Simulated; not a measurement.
# NiTi, r2SCAN0: a self-consistent calculation at fixed positions

Program: an electronic-structure code (development build), plane waves with its own PAW datasets. The cell is a known structure type with other elements put in, at an estimated volume. It was generated, and needn't be a real material.

## Input

Lengths are in Å, energies in eV and positions fractional. Keys for the starting density, mixing and convergence are left out.

```yaml
crystal:
  lattice:
    - [2.919413, 0.0, 0.0]
    - [0.0, 2.919413, 0.0]
    - [0.0, 0.0, 2.919413]
  atoms:
    - { symbol: Ni, position: [0.0, 0.0, 0.0] }
    - { symbol: Ti, position: [0.5, 0.5, 0.5] }
kpoints:
  mp_grid: { grid: [4, 4, 4], shift: [0, 0, 0] }
magnetization:
  spin_polarized: false
scf:
  occupations: { method: fermi_dirac }
hamiltonian:
  pseudopotentials: { kind: paw }
  xc: r2scan0
basis:
  ecutwfc: 500
```

## Result

The hybrid ran on the mesh above. Its free energy and density were then corrected to a 6×6×6 mesh, by adding the change that an r2SCAN run showed between the two meshes.

- Free energy: -8345.5009 eV per cell, -4172.7505 eV per atom (its zero depends on the PAW datasets)
- Valence electrons: 30
- k-points at the start of the run: 10
- Spin: not polarised

Electrons near each atom are the smooth valence density's integral over a sphere (radii in Å: Ni 1.38, Ti 1.40). The spheres may overlap, only waves up to 11 Å⁻¹ are summed, and the values aren't ionic charges.

| Atom | Electrons |
|---|---|
| Ni 1 | 18.25 |
| Ti 2 | 11.23 |

Long-wave Fourier components of the smooth valence density, as its integral over the cell times exp(-iG·r), in electrons:

| h k l | d, Å | Re | Im |
|---|---|---|---|
| 0 0 1 | 2.919 | 6.51 | 0.00 |
| 0 1 0 | 2.919 | 6.51 | 0.00 |
| 1 0 0 | 2.919 | 6.51 | 0.00 |
| 0 1 1 | 2.064 | 15.7 | 0.00 |
| 0 1 -1 | 2.064 | 15.7 | 0.00 |
| 1 0 1 | 2.064 | 15.7 | 0.00 |
| 1 0 -1 | 2.064 | 15.7 | 0.00 |
| 1 1 0 | 2.064 | 15.7 | 0.00 |
| 1 -1 0 | 2.064 | 15.7 | 0.00 |
| 1 1 1 | 1.685 | 5.12 | 0.00 |
| 1 1 -1 | 1.685 | 5.12 | 0.00 |
| 1 -1 1 | 1.685 | 5.12 | 0.00 |
| 1 -1 -1 | 1.685 | 5.12 | 0.00 |
| 0 0 2 | 1.460 | 10.3 | 0.00 |

This state isn't known to be the ground state.
